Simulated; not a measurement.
# Cu2Na2Mg2, r2SCAN: a self-consistent calculation at fixed positions

Program: an electronic-structure code (development build), plane waves with its own PAW datasets. The cell is a known structure type with other elements put in, then strained and with its atoms displaced. It was generated, and needn't be a real material.

## Input

Lengths are in Å, energies in eV and positions fractional. Keys for the starting density, mixing and convergence are left out.

```yaml
crystal:
  lattice:
    - [4.036355, 0.029117, -0.028282]
    - [0.029117, 4.112516, -0.026778]
    - [-0.04454, -0.042172, 6.360907]
  atoms:
    - { symbol: Cu, position: [0.986319, 0.016239, 0.001855] }
    - { symbol: Cu, position: [0.477205, 0.50298, 0.014189] }
    - { symbol: Na, position: [0.460728, 0.98316, 0.674415] }
    - { symbol: Na, position: [0.971435, 0.51262, 0.338018] }
    - { symbol: Mg, position: [0.495171, 0.015159, 0.240121] }
    - { symbol: Mg, position: [0.027435, 0.484009, 0.73583] }
kpoints:
  mp_grid: { grid: [5, 5, 3], shift: [0.5, 0.0, 0.0] }
magnetization:
  spin_polarized: false
scf:
  occupations: { method: fermi_dirac }
  lower_state_search: "off"
hamiltonian:
  pseudopotentials: { kind: paw }
  xc: r2scan
basis:
  ecutwfc: 500
```

## Result

- Free energy: -20089.9318 eV per cell, -3348.3220 eV per atom (its zero depends on the PAW datasets)
- Energy extrapolated to zero smearing: -20089.8992 eV per cell
- Valence electrons: 76
- k-points at the start of the run: 38
- Spin: not polarised

Electrons near each atom are the smooth valence density's integral over a sphere (radii in Å: Cu 1.40, Na 1.40, Mg 1.40). The spheres may overlap, only waves up to 11 Å⁻¹ are summed, and the values aren't ionic charges.

| Atom | Electrons |
|---|---|
| Cu 1 | 18.46 |
| Cu 2 | 18.47 |
| Na 3 | 8.48 |
| Na 4 | 8.46 |
| Mg 5 | 9.16 |
| Mg 6 | 9.06 |

Long-wave Fourier components of the smooth valence density, as its integral over the cell times exp(-iG·r), in electrons:

| h k l | d, Å | Re | Im |
|---|---|---|---|
| 0 0 1 | 6.360 | 27.3 | -1.51 |
| 0 1 0 | 4.112 | -0.09 | -1.57 |
| 1 0 0 | 4.036 | 0.08 | -3.04 |
| 0 1 -1 | 3.474 | 1.74 | -0.38 |
| 0 1 1 | 3.433 | 1.45 | -3.40 |
| 1 0 -1 | 3.429 | -4.93 | -4.74 |
| 1 0 1 | 3.386 | 1.97 | 3.40 |
| 0 0 2 | 3.180 | 8.30 | -4.67 |
| 1 1 0 | 2.901 | 2.12 | -0.39 |
| 1 -1 0 | 2.860 | 1.89 | 3.41 |
| 1 1 -1 | 2.659 | 31.8 | 4.06 |
| 1 1 1 | 2.620 | 34.5 | 1.48 |
| 1 -1 -1 | 2.609 | 35.7 | 7.25 |
| 1 -1 1 | 2.608 | 29.7 | 4.23 |

This state isn't known to be the ground state.
